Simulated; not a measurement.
# F6V2Ba2, a composed functional: a self-consistent calculation at fixed positions

Program: an electronic-structure code (development build), plane waves with its own PAW datasets. The cell is a known structure type with other elements put in, at an estimated volume. It was generated, and needn't be a real material.

## Input

Lengths are in Å, energies in eV and positions fractional. Keys for the starting density, mixing and convergence are left out.

```yaml
crystal:
  lattice:
    - [-0.376934, 5.850942, 0.0]
    - [2.738672, 2.925471, 4.308231]
    - [2.738672, 2.925471, -4.308231]
  atoms:
    - { symbol: F, position: [0.963, 0.239, 0.239] }
    - { symbol: F, position: [0.037, 0.761, 0.761] }
    - { symbol: F, position: [0.5, 0.2305, 0.7695] }
    - { symbol: F, position: [0.5, 0.7695, 0.2305] }
    - { symbol: F, position: [0.442, 0.278, 0.278] }
    - { symbol: F, position: [0.558, 0.722, 0.722] }
    - { symbol: V, position: [0.5, 0.5, 0.5] }
    - { symbol: Ba, position: [0.0, 0.2516, 0.7484] }
    - { symbol: Ba, position: [0.0, 0.7484, 0.2516] }
    - { symbol: V, position: [0.5, 0.0, 0.0] }
kpoints:
  mp_grid: { grid: [4, 4, 4], shift: [0.5, 0.5, 0.5] }
magnetization:
  spin_polarized: false
scf:
  occupations: { method: fermi_dirac, width: 0.0204 }
  lower_state_search: "off"
hamiltonian:
  pseudopotentials: { kind: paw }
  xc: { exchange: { pbe: 0.75, slater: 0.25 }, correlation: lyp }
basis:
  ecutwfc: 420
```

## Result

- Free energy: -22386.5803 eV per cell, -2238.6580 eV per atom (its zero depends on the PAW datasets)
- Energy extrapolated to zero smearing: -22386.5675 eV per cell
- Valence electrons: 88
- k-points at the start of the run: 20
- Spin: not polarised

Electrons near each atom are the smooth valence density's integral over a sphere (radii in Å: F 0.96, V 1.40, Ba 1.40). The spheres may overlap, only waves up to 11 Å⁻¹ are summed, and the values aren't ionic charges.

| Atom | Electrons |
|---|---|
| F 1 | 6.72 |
| F 2 | 6.72 |
| F 3 | 6.72 |
| F 4 | 6.72 |
| F 5 | 6.74 |
| F 6 | 6.74 |
| V 7 | 12.55 |
| Ba 8 | 7.39 |
| Ba 9 | 7.39 |
| V 10 | 12.60 |

Long-wave Fourier components of the smooth valence density, as its integral over the cell times exp(-iG·r), in electrons:

| h k l | d, Å | Re | Im |
|---|---|---|---|
| 1 0 1 | 4.840 | -0.27 | 0.00 |
| 1 1 0 | 4.840 | -0.27 | 0.00 |
| 0 0 1 | 4.835 | 0.09 | 0.00 |
| 0 1 0 | 4.835 | 0.09 | 0.00 |
| 0 1 -1 | 4.308 | 22.1 | 0.00 |
| 1 0 0 | 4.274 | -21.2 | 0.00 |
| 1 1 1 | 4.007 | -21.0 | 0.00 |
| 1 1 -1 | 3.034 | -12.9 | 0.00 |
| 1 -1 1 | 3.034 | -12.9 | 0.00 |
| 1 0 2 | 2.934 | -12.0 | 0.00 |
| 1 2 0 | 2.934 | -12.0 | 0.00 |
| 2 1 1 | 2.925 | 15.0 | 0.00 |
| 0 1 1 | 2.921 | 13.1 | 0.00 |
| 1 2 -1 | 2.578 | 4.80 | 0.00 |

This state isn't known to be the ground state.
